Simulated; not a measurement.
# LaO, PBE: a self-consistent calculation at fixed positions

Program: an electronic-structure code (development build), plane waves with its own PAW datasets. The cell is a known structure type with other elements put in, then strained and with its atoms displaced. It was generated, and needn't be a real material.

## Input

Lengths are in Å, energies in eV and positions fractional. Keys for the starting density, mixing and convergence are left out.

```yaml
crystal:
  lattice:
    - [0.01266, 2.564099, 2.655136]
    - [2.562533, 0.043487, 2.624309]
    - [2.638067, 2.608806, -0.032047]
  atoms:
    - { symbol: La, position: [0.046589, 0.995326, 0.001573] }
    - { symbol: O, position: [0.476442, 0.536282, 0.514478] }
kpoints:
  mp_grid: { grid: [6, 6, 6], shift: [0.5, 0.5, 0.0] }
magnetization:
  spin_polarized: false
scf:
  occupations: { method: fermi_dirac }
  lower_state_search: "off"
hamiltonian:
  pseudopotentials: { kind: paw }
  xc: pbe
basis:
  ecutwfc: 420
```

## Result

- Free energy: -6820.5735 eV per cell, -3410.2867 eV per atom (its zero depends on the PAW datasets)
- Energy extrapolated to zero smearing: -6820.5540 eV per cell
- Valence electrons: 17
- k-points at the start of the run: 108
- Spin: not polarised

Electrons near each atom are the smooth valence density's integral over a sphere (radii in Å: La 1.40, O 0.95). The spheres may overlap, only waves up to 11 Å⁻¹ are summed, and the values aren't ionic charges.

| Atom | Electrons |
|---|---|
| La 1 | 8.35 |
| O 2 | 5.63 |

Long-wave Fourier components of the smooth valence density, as its integral over the cell times exp(-iG·r), in electrons:

| h k l | d, Å | Re | Im |
|---|---|---|---|
| 0 0 1 | 3.066 | -0.35 | 0.38 |
| 1 1 1 | 3.017 | -0.53 | -0.33 |
| 1 0 0 | 2.994 | -0.59 | -1.83 |
| 0 1 0 | 2.949 | -0.42 | 1.12 |
| 1 1 0 | 2.655 | 7.22 | -1.16 |
| 0 1 1 | 2.592 | 6.88 | -1.22 |
| 1 0 1 | 2.564 | 6.83 | -0.64 |
| 1 0 -1 | 1.877 | 3.68 | 0.36 |
| 1 1 2 | 1.855 | 3.54 | -0.97 |
| 2 1 1 | 1.844 | 3.47 | -0.57 |
| 0 1 -1 | 1.844 | 3.59 | -0.33 |
| 1 2 1 | 1.833 | 3.33 | -1.25 |
| 1 -1 0 | 1.792 | 3.12 | 0.68 |
| 1 1 -1 | 1.608 | -1.70 | -0.11 |

This state isn't known to be the ground state.
